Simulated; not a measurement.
# Tm4Pb2Re4, PBE: a self-consistent calculation at fixed positions

Program: an electronic-structure code (development build), plane waves with its own PAW datasets. The cell is a known structure type with other elements put in, then strained and with its atoms displaced. It was generated, and needn't be a real material.

## Input

Lengths are in Å, energies in eV and positions fractional. Keys for the starting density, mixing and convergence are left out.

```yaml
crystal:
  lattice:
    - [7.777549, 0.029879, 0.005802]
    - [0.029879, 7.689956, 0.031928]
    - [0.002704, 0.014882, 3.561214]
  atoms:
    - { symbol: Tm, position: [0.170719, 0.661272, 0.514861] }
    - { symbol: Tm, position: [0.325243, 0.159112, 0.481048] }
    - { symbol: Tm, position: [0.821924, 0.318669, 0.496845] }
    - { symbol: Tm, position: [0.665409, 0.830434, 0.504955] }
    - { symbol: Pb, position: [0.989638, 0.993558, 0.983993] }
    - { symbol: Pb, position: [0.501449, 0.513238, 0.997036] }
    - { symbol: Re, position: [0.383671, 0.867392, 0.039328] }
    - { symbol: Re, position: [0.136101, 0.365662, 0.973669] }
    - { symbol: Re, position: [0.620647, 0.132989, 0.997005] }
    - { symbol: Re, position: [0.887979, 0.649406, 0.971684] }
kpoints:
  mp_grid: { grid: [3, 3, 5], shift: [0.0, 0.0, 0.5] }
magnetization:
  spin_polarized: false
scf:
  occupations: { method: fermi_dirac }
  lower_state_search: "off"
hamiltonian:
  pseudopotentials: { kind: paw }
  xc: pbe
basis:
  ecutwfc: 420
```

## Result

- Free energy: -118925.2465 eV per cell, -11892.5247 eV per atom (its zero depends on the PAW datasets)
- Energy extrapolated to zero smearing: -118924.6844 eV per cell
- Valence electrons: 180
- k-points at the start of the run: 23
- Spin: not polarised

Electrons near each atom are the smooth valence density's integral over a sphere (radii in Å: Tm 1.40, Pb 1.40, Re 1.40). The spheres may overlap, only waves up to 11 Å⁻¹ are summed, and the values aren't ionic charges.

| Atom | Electrons |
|---|---|
| Tm 1 | 21.17 |
| Tm 2 | 21.16 |
| Tm 3 | 21.07 |
| Tm 4 | 21.19 |
| Pb 5 | 12.15 |
| Pb 6 | 12.13 |
| Re 7 | 13.61 |
| Re 8 | 13.52 |
| Re 9 | 13.58 |
| Re 10 | 13.58 |

Long-wave Fourier components of the smooth valence density, as its integral over the cell times exp(-iG·r), in electrons:

| h k l | d, Å | Re | Im |
|---|---|---|---|
| 1 0 0 | 7.777 | -1.76 | -0.42 |
| 0 1 0 | 7.690 | 2.89 | 1.78 |
| 1 1 0 | 5.489 | -19.3 | 2.67 |
| 1 -1 0 | 5.447 | -19.5 | 2.89 |
| 2 0 0 | 3.889 | -19.4 | -1.16 |
| 0 2 0 | 3.845 | -24.3 | -3.97 |
| 0 0 1 | 3.561 | -13.2 | 1.93 |
| 2 1 0 | 3.481 | 21.2 | 10.8 |
| 2 -1 0 | 3.459 | -19.5 | -2.35 |
| 1 2 0 | 3.457 | -27.7 | -6.07 |
| 1 -2 0 | 3.436 | 23.5 | -4.60 |
| 0 1 1 | 3.242 | -2.67 | -2.43 |
| 1 0 1 | 3.240 | -1.82 | 5.55 |
| 1 0 -1 | 3.236 | 2.33 | -5.62 |

This state isn't known to be the ground state.
